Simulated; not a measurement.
# Co2F6, PBE +U: a self-consistent calculation at fixed positions

Program: an electronic-structure code (development build), plane waves with its own PAW datasets. The cell is a known structure type with other elements put in, at an estimated volume. It was generated, and needn't be a real material.

## Input

Lengths are in Å, energies in eV and positions fractional. Keys for the starting density, mixing and convergence are left out.

```yaml
crystal:
  lattice:
    - [3.75946381, 0.0, 0.0]
    - [0.0, 3.75946381, 0.0]
    - [0.0, 0.0, 7.51892762]
  symmetry: { detect: false, time_reversal: true }
  atoms:
    - { symbol: Co, position: [0.0, 0.0, 0.0], spin: 4.0 }
    - { symbol: Co, position: [0.0, 0.0, 0.5], spin: -4.0 }
    - { symbol: F, position: [0.5, 0.0, 0.0] }
    - { symbol: F, position: [0.5, 0.0, 0.5] }
    - { symbol: F, position: [0.0, 0.5, 0.0] }
    - { symbol: F, position: [0.0, 0.5, 0.5] }
    - { symbol: F, position: [0.0, 0.0, 0.25] }
    - { symbol: F, position: [0.0, 0.0, 0.75] }
kpoints:
  mp_grid: { grid: [5, 5, 3], shift: [0.0, 0.0, 0.0] }
magnetization:
  spin_polarized: true
scf:
  occupations: { method: fermi_dirac, width: 0.0174 }
hamiltonian:
  pseudopotentials: { kind: paw }
  xc: pbe
  hubbard:
    projectors: all-electron-ortho-atomic
    sites: [{ species: Co, l: d, u_eff: 5.94 }]
basis:
  ecutwfc: 420
```

## Result

- Free energy: -15095.1001 eV per cell, -1886.8875 eV per atom (its zero depends on the PAW datasets)
- Energy extrapolated to zero smearing: -15095.1001 eV per cell
- Valence electrons: 76
- k-points at the start of the run: 38
- Spin: collinear
- Total spin moment of the cell: about 0.0 μB

Electrons near each atom are the smooth valence density's integral over a sphere (radii in Å: Co 1.39, F 0.96). The spheres may overlap, only waves up to 11 Å⁻¹ are summed, and the values aren't ionic charges. The spin moments are the program's own, from other spheres that don't overlap.

| Atom | Electrons | Spin moment, μB |
|---|---|---|
| Co 1 | 17.34 | 3.16 |
| Co 2 | 17.34 | -3.16 |
| F 3 | 6.77 | 0.14 |
| F 4 | 6.76 | -0.17 |
| F 5 | 6.76 | 0.17 |
| F 6 | 6.77 | -0.14 |
| F 7 | 6.75 | 0.00 |
| F 8 | 6.75 | 0.00 |

Long-wave Fourier components of the smooth valence density, as the integral over the cell of the density times exp(-iG·r), in electrons:

| h k l | d, Å | Re | Im |
|---|---|---|---|
| 0 0 2 | 3.760 | 38.7 | 0.00 |
| 0 1 0 | 3.760 | 38.6 | 0.00 |
| 1 0 0 | 3.760 | 38.6 | 0.00 |
| 0 1 1 | 3.363 | 0.10 | 0.00 |
| 1 0 1 | 3.363 | -0.10 | 0.00 |
| 0 1 2 | 2.658 | 12.7 | 0.00 |
| 0 1 -2 | 2.658 | 12.5 | 0.00 |
| 1 0 2 | 2.658 | 12.7 | 0.00 |
| 1 0 -2 | 2.658 | 12.5 | 0.00 |
| 1 1 0 | 2.658 | 12.6 | 0.00 |
| 1 -1 0 | 2.658 | 12.5 | 0.00 |
| 1 -1 1 | 2.506 | -0.04 | 0.00 |
| 1 -1 -1 | 2.506 | 0.04 | 0.00 |
| 1 1 2 | 2.171 | -5.79 | 0.00 |

This state isn't known to be the ground state.
